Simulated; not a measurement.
# Co3YbB2, PBE with spin-orbit coupling: a self-consistent calculation at fixed positions

Program: an electronic-structure code (development build), plane waves with its own PAW datasets. The cell is strained, with displaced atoms. It was generated, and needn't be a real material.

## Input

Lengths are in Å, energies in eV and positions fractional. Keys for the starting density, mixing and convergence are left out.

```yaml
crystal:
  lattice:
    - [4.876221, -0.023195, 0.062485]
    - [-2.458198, 4.345537, 0.012236]
    - [0.037855, 0.030415, 3.015387]
  atoms:
    - { symbol: Co, position: [0.528507, 0.997171, 0.522634] }
    - { symbol: Co, position: [0.486488, 0.499805, 0.526652] }
    - { symbol: Co, position: [0.016366, 0.530457, 0.562999] }
    - { symbol: Yb, position: [0.990348, 0.995657, 0.985244] }
    - { symbol: B, position: [0.337716, 0.666045, 0.045701] }
    - { symbol: B, position: [0.695111, 0.361458, 0.026924] }
kpoints:
  mp_grid: { grid: [4, 4, 6], shift: [0.0, 0.5, 0.5] }
magnetization:
  noncollinear: true
  spin_orbit: true
scf:
  occupations: { method: fermi_dirac, width: 0.0652 }
hamiltonian:
  pseudopotentials: { kind: paw_fr }
  xc: pbe
basis:
  ecutwfc: 420
```

## Result

- Free energy: -29504.0077 eV per cell, -4917.3346 eV per atom (its zero depends on the PAW datasets)
- Energy extrapolated to zero smearing: -29503.9472 eV per cell
- Valence electrons: 81
- k-points at the start of the run: 48
- Spin: spinor wavefunctions, with every site's spin moment under 0.01 μB

Electrons near each atom are the smooth valence density's integral over a sphere (radii in Å: Co 1.39, Yb 1.40, B 1.15). The spheres may overlap, only waves up to 11 Å⁻¹ are summed, and the values aren't ionic charges.

| Atom | Electrons |
|---|---|
| Co 1 | 17.32 |
| Co 2 | 17.47 |
| Co 3 | 17.61 |
| Yb 4 | 22.27 |
| B 5 | 3.18 |
| B 6 | 3.03 |

Long-wave Fourier components of the smooth valence density, as its integral over the cell times exp(-iG·r), in electrons:

| h k l | d, Å | Re | Im |
|---|---|---|---|
| 0 1 0 | 4.333 | 2.84 | 3.78 |
| 1 -1 0 | 4.267 | 3.21 | 3.48 |
| 1 0 0 | 4.231 | 3.33 | 1.23 |
| 0 0 1 | 3.014 | -17.6 | 9.70 |
| 0 1 1 | 2.498 | 22.7 | -4.73 |
| 1 -2 0 | 2.496 | 4.80 | 4.81 |
| 1 0 1 | 2.493 | 25.4 | 3.46 |
| 1 -1 1 | 2.476 | 23.6 | -4.24 |
| 1 1 0 | 2.475 | 5.35 | 6.92 |
| 0 1 -1 | 2.451 | 24.0 | 1.29 |
| 1 -1 -1 | 2.448 | 23.4 | 0.77 |
| 2 -1 0 | 2.437 | 4.07 | -4.70 |
| 1 0 -1 | 2.419 | 24.6 | -1.44 |
| 0 2 0 | 2.167 | 42.1 | -2.65 |

This state isn't known to be the ground state.
